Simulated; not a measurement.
# O6Ba2MoCo, PBE +U: a self-consistent calculation at fixed positions

Program: an electronic-structure code (development build), plane waves with its own PAW datasets. The cell is strained, with displaced atoms. It was generated, and needn't be a real material.

## Input

Lengths are in Å, energies in eV and positions fractional. Keys for the starting density, mixing and convergence are left out.

```yaml
crystal:
  lattice:
    - [0.005624, 4.075124, 4.076568]
    - [4.083105, -0.00209, 4.084282]
    - [4.076073, 4.075805, 0.004942]
  atoms:
    - { symbol: O, position: [0.747917, 0.257453, 0.26241] }
    - { symbol: O, position: [0.248977, 0.757285, 0.263997] }
    - { symbol: O, position: [0.238451, 0.756107, 0.74272] }
    - { symbol: O, position: [0.728365, 0.251738, 0.746401] }
    - { symbol: O, position: [0.254259, 0.274588, 0.748885] }
    - { symbol: O, position: [0.711299, 0.761098, 0.230507] }
    - { symbol: Ba, position: [0.25228, 0.275704, 0.23841] }
    - { symbol: Ba, position: [0.799121, 0.751917, 0.720189] }
    - { symbol: Mo, position: [0.504909, 0.512052, 0.502629] }
    - { symbol: Co, position: [0.034158, 0.997268, 0.974379] }
kpoints:
  mp_grid: { grid: [4, 4, 4], shift: [0.0, 0.5, 0.0] }
magnetization:
  spin_polarized: true
scf:
  occupations: { method: fermi_dirac }
hamiltonian:
  pseudopotentials: { kind: paw }
  xc: pbe
  hubbard:
    projectors: all-electron-ortho-atomic
    sites: [{ species: Co, l: d, u_eff: 3.24 }]
basis:
  ecutwfc: 420
```

## Result

- Free energy: -25391.6276 eV per cell, -2539.1628 eV per atom (its zero depends on the PAW datasets)
- Energy extrapolated to zero smearing: -25391.6275 eV per cell
- Valence electrons: 87
- k-points at the start of the run: 32
- Spin: collinear
- Total spin moment of the cell: about 3.0 μB

Electrons near each atom are the smooth valence density's integral over a sphere (radii in Å: O 0.95, Ba 1.40, Mo 1.40, Co 1.39). The spheres may overlap, only waves up to 11 Å⁻¹ are summed, and the values aren't ionic charges. The spin moments are the program's own, from other spheres that don't overlap.

| Atom | Electrons | Spin moment, μB |
|---|---|---|
| O 1 | 5.64 | 0.03 |
| O 2 | 5.69 | 0.05 |
| O 3 | 5.73 | 0.04 |
| O 4 | 5.69 | 0.03 |
| O 5 | 5.70 | 0.05 |
| O 6 | 5.69 | 0.02 |
| Ba 7 | 7.40 | 0.00 |
| Ba 8 | 7.44 | 0.00 |
| Mo 9 | 13.43 | 0.03 |
| Co 10 | 16.48 | 2.48 |

Eigenvalues of the Hubbard occupation matrices (spin up; spin down):

- Co 10 3d: 0.99 0.99 0.99 0.99 1.00; 0.06 0.13 0.15 0.98 0.98

Long-wave Fourier components of the smooth valence density, as its integral over the cell times exp(-iG·r), in electrons:

| h k l | d, Å | Re | Im |
|---|---|---|---|
| 0 1 0 | 4.714 | 2.99 | 1.15 |
| 1 1 1 | 4.711 | -0.98 | 0.48 |
| 0 0 1 | 4.704 | 2.66 | 2.47 |
| 1 0 0 | 4.702 | 3.85 | -3.31 |
| 1 1 0 | 4.078 | 23.5 | -0.64 |
| 0 1 1 | 4.077 | 23.0 | 0.62 |
| 1 0 1 | 4.077 | 23.0 | 0.77 |
| 1 2 1 | 2.888 | 16.9 | -2.16 |
| 0 1 -1 | 2.884 | 16.7 | -2.26 |
| 1 -1 0 | 2.883 | 16.3 | -2.68 |
| 1 1 2 | 2.882 | 16.6 | 2.11 |
| 2 1 1 | 2.882 | 17.0 | -7.73 |
| 1 0 -1 | 2.879 | 15.7 | -6.37 |
| 1 2 0 | 2.462 | 7.24 | -1.04 |

This state isn't known to be the ground state.
